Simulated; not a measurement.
# Sr2S2Cu2P2, r2SCAN +U: a self-consistent calculation at fixed positions

Program: an electronic-structure code (development build), plane waves with its own PAW datasets. The cell is a known structure type with other elements put in, at an estimated volume. It was generated, and needn't be a real material.

## Input

Lengths are in Å, energies in eV and positions fractional. Keys for the starting density, mixing and convergence are left out.

```yaml
crystal:
  lattice:
    - [4.12850944, 0.0, 0.0]
    - [0.0, 4.12850944, 0.0]
    - [0.0, 0.0, 9.03659202]
  atoms:
    - { symbol: Sr, position: [0.25, 0.25, 0.1677], spin: 0.0 }
    - { symbol: Sr, position: [0.75, 0.75, 0.8323], spin: 0.0 }
    - { symbol: S, position: [0.25, 0.25, 0.6648], spin: 0.0 }
    - { symbol: S, position: [0.75, 0.75, 0.3352], spin: 0.0 }
    - { symbol: Cu, position: [0.25, 0.75, 0.0], spin: 1.0 }
    - { symbol: Cu, position: [0.75, 0.25, 0.0], spin: 1.0 }
    - { symbol: P, position: [0.25, 0.75, 0.5], spin: 0.0 }
    - { symbol: P, position: [0.75, 0.25, 0.5], spin: 0.0 }
kpoints:
  mp_grid: { grid: [4, 4, 2], shift: [0.0, 0.0, 0.0] }
magnetization:
  spin_polarized: true
scf:
  occupations: { method: gaussian, width: 0.0167 }
hamiltonian:
  pseudopotentials: { kind: paw }
  xc: r2scan
  hubbard:
    projectors: all-electron-ortho-atomic
    sites: [{ species: Cu, l: d, u_eff: 6.11 }]
basis:
  ecutwfc: 500
```

## Result

- Free energy: -23696.2163 eV per cell, -2962.0270 eV per atom (its zero depends on the PAW datasets)
- Energy extrapolated to zero smearing: -23696.2163 eV per cell
- Valence electrons: 80
- k-points at the start of the run: 12
- Spin: collinear
- Total spin moment of the cell: about 0.1 μB

Electrons near each atom are the smooth valence density's integral over a sphere (radii in Å: Sr 1.40, S 1.32, Cu 1.40, P 1.39). The spheres may overlap, only waves up to 11 Å⁻¹ are summed, and the values aren't ionic charges. The spin moments are the program's own, from other spheres that don't overlap.

| Atom | Electrons | Spin moment, μB |
|---|---|---|
| Sr 1 | 8.37 | 0.00 |
| Sr 2 | 8.37 | 0.00 |
| S 3 | 5.27 | 0.01 |
| S 4 | 5.27 | 0.01 |
| Cu 5 | 18.72 | 0.00 |
| Cu 6 | 18.72 | 0.00 |
| P 7 | 4.18 | 0.02 |
| P 8 | 4.18 | 0.02 |

Long-wave Fourier components of the smooth valence density, as its integral over the cell times exp(-iG·r), in electrons:

| h k l | d, Å | Re | Im |
|---|---|---|---|
| 0 0 1 | 9.037 | 31.2 | 0.00 |
| 0 0 2 | 4.518 | 29.0 | 0.00 |
| 0 1 1 | 3.755 | -3.99 | 0.00 |
| 0 1 -1 | 3.755 | 3.99 | 0.00 |
| 1 0 1 | 3.755 | -3.99 | 0.00 |
| 1 0 -1 | 3.755 | 3.99 | 0.00 |
| 0 1 2 | 3.048 | -12.7 | 0.00 |
| 0 1 -2 | 3.048 | 12.7 | 0.00 |
| 1 0 2 | 3.048 | -12.7 | 0.00 |
| 1 0 -2 | 3.048 | 12.7 | 0.00 |
| 0 0 3 | 3.012 | 21.9 | 0.00 |
| 1 1 0 | 2.919 | 18.1 | 0.00 |
| 1 -1 0 | 2.919 | -18.1 | 0.00 |
| 1 1 1 | 2.778 | 23.6 | 0.00 |

This state isn't known to be the ground state.
